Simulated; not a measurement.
# Rb2FeF6Na, a composed functional: a self-consistent calculation at fixed positions

Program: an electronic-structure code (development build), plane waves with its own PAW datasets. The cell is a known structure type with other elements put in, then strained and with its atoms displaced. It was generated, and needn't be a real material.

## Input

Lengths are in Å, energies in eV and positions fractional. Keys for the starting density, mixing and convergence are left out.

```yaml
crystal:
  lattice:
    - [-0.052462, 4.355534, 4.351413]
    - [4.408894, -0.127625, 4.426577]
    - [4.257178, 4.278982, 0.02409]
  atoms:
    - { symbol: Rb, position: [0.262272, 0.22701, 0.263949] }
    - { symbol: Rb, position: [0.734481, 0.742595, 0.772527] }
    - { symbol: Fe, position: [0.006953, 0.979955, 0.991014] }
    - { symbol: F, position: [0.799846, 0.256132, 0.194287] }
    - { symbol: F, position: [0.218633, 0.766876, 0.241697] }
    - { symbol: F, position: [0.223343, 0.811658, 0.740677] }
    - { symbol: F, position: [0.76993, 0.238271, 0.77394] }
    - { symbol: F, position: [0.208045, 0.20019, 0.791428] }
    - { symbol: F, position: [0.784958, 0.766201, 0.222074] }
    - { symbol: Na, position: [0.529502, 0.501849, 0.473261] }
kpoints:
  mp_grid: { grid: [4, 4, 4], shift: [0.0, 0.0, 0.0] }
magnetization:
  spin_polarized: false
scf:
  occupations: { method: tetrahedron }
  lower_state_search: "off"
hamiltonian:
  pseudopotentials: { kind: paw }
  xc: { exchange: b88, correlation: lda }
basis:
  ecutwfc: 420
```

## Result

- Free energy: -17583.6241 eV per cell, -1758.3624 eV per atom (its zero depends on the PAW datasets)
- Valence electrons: 85
- k-points at the start of the run: 36
- Spin: not polarised

Electrons near each atom are the smooth valence density's integral over a sphere (radii in Å: Rb 1.40, Fe 1.40, F 0.96, Na 1.40). The spheres may overlap, only waves up to 11 Å⁻¹ are summed, and the values aren't ionic charges.

| Atom | Electrons |
|---|---|
| Rb 1 | 7.47 |
| Rb 2 | 7.46 |
| Fe 3 | 16.27 |
| F 4 | 6.69 |
| F 5 | 6.69 |
| F 6 | 6.73 |
| F 7 | 6.70 |
| F 8 | 6.72 |
| F 9 | 6.73 |
| Na 10 | 8.27 |

Long-wave Fourier components of the smooth valence density, as its integral over the cell times exp(-iG·r), in electrons:

| h k l | d, Å | Re | Im |
|---|---|---|---|
| 0 1 0 | 5.185 | 12.6 | 1.60 |
| 1 0 0 | 5.068 | 13.3 | 0.80 |
| 1 1 1 | 4.987 | 12.2 | 2.15 |
| 0 0 1 | 4.950 | 12.3 | -0.43 |
| 1 0 1 | 4.377 | 21.7 | 2.85 |
| 1 1 0 | 4.376 | 22.1 | -6.47 |
| 0 1 1 | 4.355 | 21.7 | 3.86 |
| 1 -1 0 | 3.162 | 16.8 | -6.88 |
| 1 2 1 | 3.122 | 17.3 | 4.23 |
| 0 1 -1 | 3.112 | 15.7 | -5.06 |
| 2 1 1 | 3.078 | 16.9 | -3.20 |
| 1 0 -1 | 3.053 | 17.2 | 0.73 |
| 1 1 2 | 3.018 | 15.7 | 2.08 |
| 1 -1 1 | 2.686 | 4.24 | -0.33 |

This state isn't known to be the ground state.
